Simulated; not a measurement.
# Si2SrPd2, r2SCAN: a self-consistent calculation at fixed positions

Program: an electronic-structure code (development build), plane waves with its own PAW datasets. The cell is strained, with displaced atoms. It was generated, and needn't be a real material.

## Input

Lengths are in Å, energies in eV and positions fractional. Keys for the starting density, mixing and convergence are left out.

```yaml
crystal:
  lattice:
    - [-0.005058, 4.332219, 0.016178]
    - [4.291111, -0.005058, 9.4e-05]
    - [2.142919, 2.145045, -5.002071]
  atoms:
    - { symbol: Si, position: [0.373893, 0.418456, 0.235661] }
    - { symbol: Si, position: [0.652784, 0.634119, 0.739328] }
    - { symbol: Sr, position: [0.01019, 0.999309, 0.994166] }
    - { symbol: Pd, position: [0.781273, 0.291263, 0.491219] }
    - { symbol: Pd, position: [0.273093, 0.744014, 0.492531] }
kpoints:
  mp_grid: { grid: [5, 5, 4], shift: [0.5, 0.0, 0.5] }
magnetization:
  spin_polarized: false
scf:
  occupations: { method: cold, width: 0.125 }
  lower_state_search: "off"
hamiltonian:
  pseudopotentials: { kind: paw }
  xc: r2scan
basis:
  ecutwfc: 500
```

## Result

- Free energy: -18808.3546 eV per cell, -3761.6709 eV per atom (its zero depends on the PAW datasets)
- Energy extrapolated to zero smearing: -18808.3557 eV per cell
- Valence electrons: 54
- k-points at the start of the run: 50
- Spin: not polarised

Electrons near each atom are the smooth valence density's integral over a sphere (radii in Å: Si 1.40, Sr 1.40, Pd 1.40). The spheres may overlap, only waves up to 11 Å⁻¹ are summed, and the values aren't ionic charges.

| Atom | Electrons |
|---|---|
| Si 1 | 3.54 |
| Si 2 | 3.53 |
| Sr 3 | 8.09 |
| Pd 4 | 17.51 |
| Pd 5 | 17.50 |

Long-wave Fourier components of the smooth valence density, as its integral over the cell times exp(-iG·r), in electrons:

| h k l | d, Å | Re | Im |
|---|---|---|---|
| 0 0 1 | 5.010 | -23.2 | -1.29 |
| 1 0 0 | 3.987 | 4.36 | -0.30 |
| 1 0 1 | 3.966 | 2.51 | -0.08 |
| 0 1 0 | 3.945 | -0.98 | 0.98 |
| 0 1 1 | 3.945 | 7.67 | 0.23 |
| 1 -1 0 | 3.052 | -16.6 | 1.29 |
| 1 1 1 | 3.045 | -15.8 | 4.85 |
| 1 0 -1 | 2.655 | 4.31 | -0.42 |
| 0 1 -1 | 2.636 | 7.78 | -0.83 |
| 1 0 2 | 2.636 | 5.06 | 0.07 |
| 0 1 2 | 2.636 | 1.95 | 0.32 |
| 1 -1 -1 | 2.613 | 23.9 | -2.69 |
| 1 1 0 | 2.608 | 23.3 | -5.88 |
| 1 -1 1 | 2.601 | 24.4 | -0.26 |

This state isn't known to be the ground state.
